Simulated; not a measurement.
# SbCl6Rb2, r2SCAN: a self-consistent calculation at fixed positions

Program: an electronic-structure code (development build), plane waves with its own PAW datasets. The cell is a known structure type with other elements put in, at an estimated volume. It was generated, and needn't be a real material.

## Input

Lengths are in Å, energies in eV and positions fractional. Keys for the starting density, mixing and convergence are left out.

```yaml
crystal:
  lattice:
    - [0.0, 5.045219, 5.045219]
    - [5.045219, 0.0, 5.045219]
    - [5.045219, 5.045219, 0.0]
  atoms:
    - { symbol: Sb, position: [0.0, 0.0, 0.0] }
    - { symbol: Cl, position: [0.7601, 0.2399, 0.2399] }
    - { symbol: Cl, position: [0.2399, 0.7601, 0.2399] }
    - { symbol: Cl, position: [0.2399, 0.7601, 0.7601] }
    - { symbol: Cl, position: [0.7601, 0.2399, 0.7601] }
    - { symbol: Cl, position: [0.2399, 0.2399, 0.7601] }
    - { symbol: Cl, position: [0.7601, 0.7601, 0.2399] }
    - { symbol: Rb, position: [0.25, 0.25, 0.25] }
    - { symbol: Rb, position: [0.75, 0.75, 0.75] }
kpoints:
  mp_grid: { grid: [3, 3, 3], shift: [0.0, 0.0, 0.0] }
magnetization:
  spin_polarized: false
scf:
  occupations: { method: fermi_dirac, width: 0.0171 }
  lower_state_search: "off"
hamiltonian:
  pseudopotentials: { kind: paw }
  xc: r2scan
basis:
  ecutwfc: 500
```

## Result

- Free energy: -19570.0846 eV per cell, -2174.4538 eV per atom (its zero depends on the PAW datasets)
- Energy extrapolated to zero smearing: -19570.0825 eV per cell
- Valence electrons: 75
- k-points at the start of the run: 4
- Spin: not polarised

Electrons near each atom are the smooth valence density's integral over a sphere (radii in Å: Sb 1.40, Cl 1.28, Rb 1.40). The spheres may overlap, only waves up to 11 Å⁻¹ are summed, and the values aren't ionic charges.

| Atom | Electrons |
|---|---|
| Sb 1 | 13.21 |
| Cl 2 | 6.26 |
| Cl 3 | 6.26 |
| Cl 4 | 6.26 |
| Cl 5 | 6.26 |
| Cl 6 | 6.26 |
| Cl 7 | 6.26 |
| Rb 8 | 7.44 |
| Rb 9 | 7.44 |

Long-wave Fourier components of the smooth valence density, as the integral over the cell of the density times exp(-iG·r), in electrons:

| h k l | d, Å | Re | Im |
|---|---|---|---|
| 0 0 1 | 5.826 | 14.7 | 0.00 |
| 0 1 0 | 5.826 | 14.7 | 0.00 |
| 1 0 0 | 5.826 | 14.7 | 0.00 |
| 1 1 1 | 5.826 | 14.7 | 0.00 |
| 0 1 1 | 5.045 | 9.99 | 0.00 |
| 1 0 1 | 5.045 | 9.99 | 0.00 |
| 1 1 0 | 5.045 | 9.99 | 0.00 |
| 0 1 -1 | 3.567 | 11.4 | 0.00 |
| 1 0 -1 | 3.567 | 11.4 | 0.00 |
| 1 1 2 | 3.567 | 11.4 | 0.00 |
| 1 2 1 | 3.567 | 11.4 | 0.00 |
| 1 -1 0 | 3.567 | 11.4 | 0.00 |
| 2 1 1 | 3.567 | 11.4 | 0.00 |
| 0 1 2 | 3.042 | 8.37 | 0.00 |

This state isn't known to be the ground state.
